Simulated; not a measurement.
# Cd2O2, HSE06 with spin-orbit coupling: a self-consistent calculation at fixed positions

Program: an electronic-structure code (development build), plane waves with its own PAW datasets. The cell is a known structure type with other elements put in, then strained and with its atoms displaced. It was generated, and needn't be a real material.

## Input

Lengths are in Å, energies in eV and positions fractional. Keys for the starting density, mixing and convergence are left out.

```yaml
crystal:
  lattice:
    - [2.990275, 1.75975, 0.019898]
    - [2.957161, -1.702835, 0.013621]
    - [0.096335, -0.009443, -5.837556]
  atoms:
    - { symbol: Cd, position: [0.944162, 0.965556, 0.003899] }
    - { symbol: Cd, position: [0.577829, 0.461939, 0.508038] }
    - { symbol: O, position: [0.30121, 0.337561, 0.182655] }
    - { symbol: O, position: [0.614402, 0.719314, 0.787853] }
kpoints:
  mp_grid: { grid: [4, 4, 2], shift: [0, 0, 0] }
magnetization:
  noncollinear: true
  spin_orbit: true
scf:
  occupations: { method: fermi_dirac }
hamiltonian:
  pseudopotentials: { kind: paw_fr }
  xc: hse06
basis:
  ecutwfc: 420
```

## Result

The hybrid ran on the mesh above. Its free energy and density were then corrected to a 6×6×3 mesh, by adding the change that a PBE run showed between the two meshes.

- Free energy: -17646.5828 eV per cell, -4411.6457 eV per atom (its zero depends on the PAW datasets)
- Valence electrons: 52
- k-points at the start of the run: 20
- Spin: spinor wavefunctions, with every site's spin moment under 0.01 μB

Electrons near each atom are the smooth valence density's integral over a sphere (radii in Å: Cd 1.40, O 0.95). The spheres may overlap, only waves up to 11 Å⁻¹ are summed, and the values aren't ionic charges.

| Atom | Electrons |
|---|---|
| Cd 1 | 18.80 |
| Cd 2 | 18.87 |
| O 3 | 5.61 |
| O 4 | 5.69 |

Long-wave Fourier components of the smooth valence density, as its integral over the cell times exp(-iG·r), in electrons:

| h k l | d, Å | Re | Im |
|---|---|---|---|
| 0 0 1 | 5.838 | 3.79 | 0.79 |
| 1 0 0 | 3.017 | -4.09 | 9.65 |
| 1 1 0 | 2.973 | 19.1 | 3.43 |
| 0 1 0 | 2.967 | -3.11 | 0.29 |
| 0 0 2 | 2.919 | 19.3 | -3.26 |
| 1 0 1 | 2.683 | 14.9 | -5.20 |
| 1 0 -1 | 2.678 | 27.8 | 0.18 |
| 1 1 1 | 2.661 | 3.67 | 10.9 |
| 0 1 1 | 2.654 | 16.0 | 5.39 |
| 1 1 -1 | 2.638 | -9.64 | 9.34 |
| 0 1 -1 | 2.636 | 29.7 | 4.75 |
| 1 0 2 | 2.100 | 0.82 | 8.26 |
| 1 0 -2 | 2.095 | 5.96 | 8.07 |
| 1 1 2 | 2.094 | 23.8 | 3.16 |

This state isn't known to be the ground state.
